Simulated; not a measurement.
# LiPb2Pd2, r2SCAN: a self-consistent calculation at fixed positions

Program: an electronic-structure code (development build), plane waves with its own PAW datasets. The cell is a known structure type with other elements put in, then strained and with its atoms displaced. It was generated, and needn't be a real material.

## Input

Lengths are in Å, energies in eV and positions fractional. Keys for the starting density, mixing and convergence are left out.

```yaml
crystal:
  lattice:
    - [-0.022668, 4.32003, 0.016736]
    - [4.356452, -0.022668, -0.001561]
    - [2.1688, 2.128224, -5.317575]
  atoms:
    - { symbol: Li, position: [0.001324, 0.988609, 0.999159] }
    - { symbol: Pb, position: [0.40023, 0.380248, 0.223811] }
    - { symbol: Pb, position: [0.610808, 0.611401, 0.764766] }
    - { symbol: Pd, position: [0.749813, 0.271443, 0.487572] }
    - { symbol: Pd, position: [0.246287, 0.748387, 0.509089] }
kpoints:
  mp_grid: { grid: [5, 5, 4], shift: [0.0, 0.5, 0.0] }
magnetization:
  spin_polarized: false
scf:
  occupations: { method: gaussian, width: 0.2648 }
  lower_state_search: "off"
hamiltonian:
  pseudopotentials: { kind: paw }
  xc: r2scan
basis:
  ecutwfc: 500
```

## Result

- Free energy: -38017.5793 eV per cell, -7603.5159 eV per atom (its zero depends on the PAW datasets)
- Energy extrapolated to zero smearing: -38017.5530 eV per cell
- Valence electrons: 67
- k-points at the start of the run: 51
- Spin: not polarised

Electrons near each atom are the smooth valence density's integral over a sphere (radii in Å: Li 1.40, Pb 1.40, Pd 1.40). The spheres may overlap, only waves up to 11 Å⁻¹ are summed, and the values aren't ionic charges.

| Atom | Electrons |
|---|---|
| Li 1 | 2.38 |
| Pb 2 | 12.48 |
| Pb 3 | 12.51 |
| Pd 4 | 17.52 |
| Pd 5 | 17.51 |

Long-wave Fourier components of the smooth valence density, as its integral over the cell times exp(-iG·r), in electrons:

| h k l | d, Å | Re | Im |
|---|---|---|---|
| 0 0 1 | 5.325 | -25.9 | -0.21 |
| 0 1 1 | 4.033 | -12.3 | -0.74 |
| 0 1 0 | 4.031 | -14.4 | -0.09 |
| 1 0 0 | 4.014 | -12.7 | 0.51 |
| 1 0 1 | 3.992 | -9.90 | 0.01 |
| 1 -1 0 | 3.083 | -6.63 | -2.88 |
| 1 1 1 | 3.051 | -6.66 | 1.49 |
| 1 0 -1 | 2.753 | 6.83 | -0.51 |
| 0 1 2 | 2.753 | 10.5 | 0.82 |
| 0 1 -1 | 2.751 | 12.3 | -0.17 |
| 1 0 2 | 2.732 | 7.11 | 0.21 |
| 1 -1 -1 | 2.675 | 25.3 | 0.98 |
| 0 0 2 | 2.663 | 9.85 | -0.46 |
| 1 -1 1 | 2.662 | 23.3 | 1.64 |

This state isn't known to be the ground state.
